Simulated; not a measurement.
# OsO2K2Cl4, r2SCAN with spin-orbit coupling: a self-consistent calculation at fixed positions

Program: an electronic-structure code (development build), plane waves with its own PAW datasets. The cell is strained, with displaced atoms. It was generated, and needn't be a real material.

## Input

Lengths are in Å, energies in eV and positions fractional. Keys for the starting density, mixing and convergence are left out.

```yaml
crystal:
  lattice:
    - [-3.468123, 3.463114, 4.298166]
    - [3.485352, -3.500046, 4.341433]
    - [3.454805, 3.486728, -4.327669]
  atoms:
    - { symbol: Os, position: [0.0077, 0.003098, 0.00472] }
    - { symbol: O, position: [0.213255, 0.205281, 0.998864] }
    - { symbol: O, position: [0.786915, 0.795015, 0.010901] }
    - { symbol: K, position: [0.743747, 0.250051, 0.499] }
    - { symbol: K, position: [0.241291, 0.74096, 0.495781] }
    - { symbol: Cl, position: [0.222123, 0.217547, 0.46712] }
    - { symbol: Cl, position: [0.212732, 0.765067, 0.987666] }
    - { symbol: Cl, position: [0.756902, 0.768285, 0.527933] }
    - { symbol: Cl, position: [0.770437, 0.222219, 0.987478] }
kpoints:
  mp_grid: { grid: [4, 4, 4], shift: [0.5, 0.0, 0.0] }
magnetization:
  noncollinear: true
  spin_orbit: true
scf:
  occupations: { method: gaussian, width: 0.1189 }
hamiltonian:
  pseudopotentials: { kind: paw_fr }
  xc: r2scan
basis:
  ecutwfc: 500
```

## Result

- Free energy: -19933.6696 eV per cell, -2214.8522 eV per atom (its zero depends on the PAW datasets)
- Energy extrapolated to zero smearing: -19933.6696 eV per cell
- Valence electrons: 74
- k-points at the start of the run: 32
- Spin: spinor wavefunctions, with every site's spin moment under 0.01 μB

Electrons near each atom are the smooth valence density's integral over a sphere (radii in Å: Os 1.40, O 0.95, K 1.40, Cl 1.28). The spheres may overlap, only waves up to 11 Å⁻¹ are summed, and the values aren't ionic charges.

| Atom | Electrons |
|---|---|
| Os 1 | 15.73 |
| O 2 | 5.63 |
| O 3 | 5.55 |
| K 4 | 7.81 |
| K 5 | 7.81 |
| Cl 6 | 6.34 |
| Cl 7 | 6.43 |
| Cl 8 | 6.31 |
| Cl 9 | 6.38 |

Long-wave Fourier components of the smooth valence density, as the integral over the cell of the density times exp(-iG·r), in electrons:

| h k l | d, Å | Re | Im |
|---|---|---|---|
| 0 1 -1 | 5.438 | 17.7 | 0.18 |
| 0 1 0 | 5.421 | 18.9 | -0.08 |
| 1 0 -1 | 5.400 | 18.0 | -0.13 |
| 1 0 0 | 5.393 | 18.8 | -0.35 |
| 1 -1 0 | 4.920 | 10.0 | -0.51 |
| 0 0 1 | 4.901 | 9.63 | -0.25 |
| 1 1 -1 | 4.320 | 9.59 | -0.38 |
| 1 -1 1 | 3.475 | 14.7 | -1.52 |
| 1 -1 -1 | 3.470 | 14.8 | 0.81 |
| 0 2 -1 | 3.260 | 12.4 | 0.68 |
| 1 1 -2 | 3.246 | 11.9 | -1.22 |
| 1 1 0 | 3.236 | 12.3 | 0.05 |
| 2 0 -1 | 3.232 | 12.1 | 0.62 |
| 1 -2 1 | 2.937 | 7.63 | -0.60 |

This state isn't known to be the ground state.
